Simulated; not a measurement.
# Al8N9, PBE: a self-consistent calculation at fixed positions

Program: an electronic-structure code (development build), plane waves with its own PAW datasets. The cell is a slab in vacuum. It was generated, and needn't be a real material.

## Input

Lengths are in Å, energies in eV and positions fractional. Keys for the starting density, mixing and convergence are left out.

```yaml
crystal:
  lattice:
    - [9.46251595, 0.0, 0.0]
    - [-4.73125797, 8.19477919, 0.0]
    - [0.0, 0.0, 12.0]
  atoms:
    - { symbol: Al, position: [0.0, 0.333333333, 0.5] }
    - { symbol: Al, position: [0.0, 0.666666667, 0.5] }
    - { symbol: Al, position: [0.333333333, 0.0, 0.5] }
    - { symbol: Al, position: [0.333333333, 0.333333333, 0.5] }
    - { symbol: Al, position: [0.333333333, 0.666666667, 0.5] }
    - { symbol: Al, position: [0.666666667, 0.0, 0.5] }
    - { symbol: Al, position: [0.666666667, 0.333333333, 0.5] }
    - { symbol: Al, position: [0.666666667, 0.666666667, 0.5] }
    - { symbol: "N", position: [0.114190618, 0.228381236, 0.5], spin: 0.6667 }
    - { symbol: "N", position: [0.111111111, 0.555555556, 0.5] }
    - { symbol: "N", position: [0.114190618, 0.885809382, 0.5], spin: 0.6667 }
    - { symbol: "N", position: [0.444444444, 0.222222222, 0.5] }
    - { symbol: "N", position: [0.444444444, 0.555555556, 0.5] }
    - { symbol: "N", position: [0.444444444, 0.888888889, 0.5] }
    - { symbol: "N", position: [0.777777778, 0.222222222, 0.5] }
    - { symbol: "N", position: [0.777777778, 0.555555556, 0.5] }
    - { symbol: "N", position: [0.771618764, 0.885809382, 0.5], spin: 0.6667 }
kpoints:
  mp_grid: { grid: [3, 3, 1], shift: [0.0, 0.0, 0.0] }
magnetization:
  spin_polarized: true
scf:
  occupations: { method: gaussian, width: 0.0817 }
hamiltonian:
  pseudopotentials: { kind: paw }
  xc: pbe
basis:
  ecutwfc: 420
total_charge: -1
```

## Result

- Free energy: -7763.8578 eV per cell, -456.6975 eV per atom (its zero depends on the PAW datasets)
- Energy extrapolated to zero smearing: -7763.8576 eV per cell
- Valence electrons: 70
- k-points at the start of the run: 3
- Spin: collinear
- Total spin moment of the cell: about 2.0 μB

Electrons near each atom are the smooth valence density's integral over a sphere (radii in Å: Al 1.40, N 1.02). The spheres may overlap, only waves up to 11 Å⁻¹ are summed, and the values aren't ionic charges. The spin moments are the program's own, from other spheres that don't overlap.

| Atom | Electrons | Spin moment, μB |
|---|---|---|
| Al 1 | 3.33 | 0.00 |
| Al 2 | 3.33 | 0.00 |
| Al 3 | 3.33 | 0.00 |
| Al 4 | 3.33 | 0.00 |
| Al 5 | 3.28 | 0.00 |
| Al 6 | 3.33 | 0.00 |
| Al 7 | 3.30 | 0.00 |
| Al 8 | 3.33 | 0.00 |
| N 9 | 4.79 | 0.41 |
| N 10 | 5.08 | 0.04 |
| N 11 | 4.79 | 0.41 |
| N 12 | 5.08 | 0.00 |
| N 13 | 5.08 | 0.04 |
| N 14 | 5.08 | 0.04 |
| N 15 | 5.08 | 0.00 |
| N 16 | 5.08 | 0.00 |
| N 17 | 4.79 | 0.41 |

Long-wave Fourier components of the smooth valence density, as its integral over the cell times exp(-iG·r), in electrons:

| h k l | d, Å | Re | Im |
|---|---|---|---|
| 0 0 1 | 12.000 | -66.6 | 0.00 |
| 0 1 0 | 8.195 | -2.38 | 0.12 |
| 1 0 0 | 8.195 | -2.38 | -0.12 |
| 1 -1 0 | 8.195 | -2.38 | 0.12 |
| 0 1 1 | 6.767 | 2.24 | -0.11 |
| 0 1 -1 | 6.767 | 2.24 | -0.11 |
| 1 0 1 | 6.767 | 2.24 | 0.11 |
| 1 0 -1 | 6.767 | 2.24 | 0.11 |
| 1 -1 1 | 6.767 | 2.24 | -0.11 |
| 1 -1 -1 | 6.767 | 2.24 | -0.11 |
| 0 0 2 | 6.000 | 57.7 | 0.00 |
| 0 1 2 | 4.841 | -1.87 | 0.08 |
| 0 1 -2 | 4.841 | -1.87 | 0.08 |
| 1 0 2 | 4.841 | -1.87 | -0.08 |

This state isn't known to be the ground state.
